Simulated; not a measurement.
# Nb4Pt4Si4, PBEsol: a self-consistent calculation at fixed positions

Program: an electronic-structure code (development build), plane waves with its own PAW datasets. The cell is a crystal's, with a point defect. It was generated, and needn't be a real material.

## Input

Lengths are in Å, energies in eV and positions fractional. Keys for the starting density, mixing and convergence are left out.

```yaml
crystal:
  lattice:
    - [6.580325, -0.130732, -0.029061]
    - [-0.077835, 3.764556, 0.086207]
    - [-0.033344, 0.166136, 7.291716]
  atoms:
    - { symbol: Nb, position: [0.016808, 0.258684, 0.190232] }
    - { symbol: Pt, position: [0.46118, 0.759415, 0.674412] }
    - { symbol: Nb, position: [0.506974, 0.239245, 0.332425] }
    - { symbol: Nb, position: [0.953498, 0.738829, 0.825992] }
    - { symbol: Pt, position: [0.152603, 0.246319, 0.552941] }
    - { symbol: Nb, position: [0.363687, 0.751842, 0.060976] }
    - { symbol: Pt, position: [0.648756, 0.229942, 0.928554] }
    - { symbol: Pt, position: [0.851624, 0.742993, 0.443523] }
    - { symbol: Si, position: [0.760804, 0.240672, 0.622847] }
    - { symbol: Si, position: [0.737628, 0.783015, 0.133829] }
    - { symbol: Si, position: [0.245246, 0.259385, 0.880541] }
    - { symbol: Si, position: [0.232699, 0.729824, 0.387944] }
kpoints:
  mp_grid: { grid: [3, 5, 3], shift: [0.5, 0.5, 0.0] }
magnetization:
  spin_polarized: false
scf:
  occupations: { method: fermi_dirac }
  lower_state_search: "off"
hamiltonian:
  pseudopotentials: { kind: paw }
  xc: pbesol
basis:
  ecutwfc: 420
```

## Result

- Free energy: -70010.0397 eV per cell, -5834.1700 eV per atom (its zero depends on the PAW datasets)
- Energy extrapolated to zero smearing: -70009.9121 eV per cell
- Valence electrons: 140
- k-points at the start of the run: 23
- Spin: not polarised

Electrons near each atom are the smooth valence density's integral over a sphere (radii in Å: Nb 1.40, Pt 1.40, Si 1.40). The spheres may overlap, only waves up to 11 Å⁻¹ are summed, and the values aren't ionic charges.

| Atom | Electrons |
|---|---|
| Nb 1 | 11.40 |
| Pt 2 | 17.00 |
| Nb 3 | 11.39 |
| Nb 4 | 11.37 |
| Pt 5 | 17.49 |
| Nb 6 | 11.79 |
| Pt 7 | 17.38 |
| Pt 8 | 17.45 |
| Si 9 | 4.11 |
| Si 10 | 4.17 |
| Si 11 | 3.94 |
| Si 12 | 4.38 |

Long-wave Fourier components of the smooth valence density, as the integral over the cell of the density times exp(-iG·r), in electrons:

| h k l | d, Å | Re | Im |
|---|---|---|---|
| 0 0 1 | 7.286 | -9.33 | 6.53 |
| 1 0 0 | 6.576 | -2.66 | 2.81 |
| 1 0 -1 | 4.900 | -11.3 | 12.5 |
| 1 0 1 | 4.863 | -10.7 | -0.06 |
| 0 1 0 | 3.759 | 1.88 | 0.19 |
| 0 0 2 | 3.643 | 11.4 | 2.43 |
| 0 1 1 | 3.404 | -10.1 | -3.70 |
| 1 -1 0 | 3.322 | 0.50 | 3.03 |
| 2 0 0 | 3.288 | 13.9 | 3.45 |
| 0 1 -1 | 3.281 | 11.7 | -5.41 |
| 1 1 0 | 3.209 | -6.86 | -1.24 |
| 1 0 -2 | 3.197 | 26.2 | -0.43 |
| 1 0 2 | 3.176 | -18.7 | 3.98 |
| 1 -1 -1 | 3.074 | -21.2 | 1.79 |

This state isn't known to be the ground state.
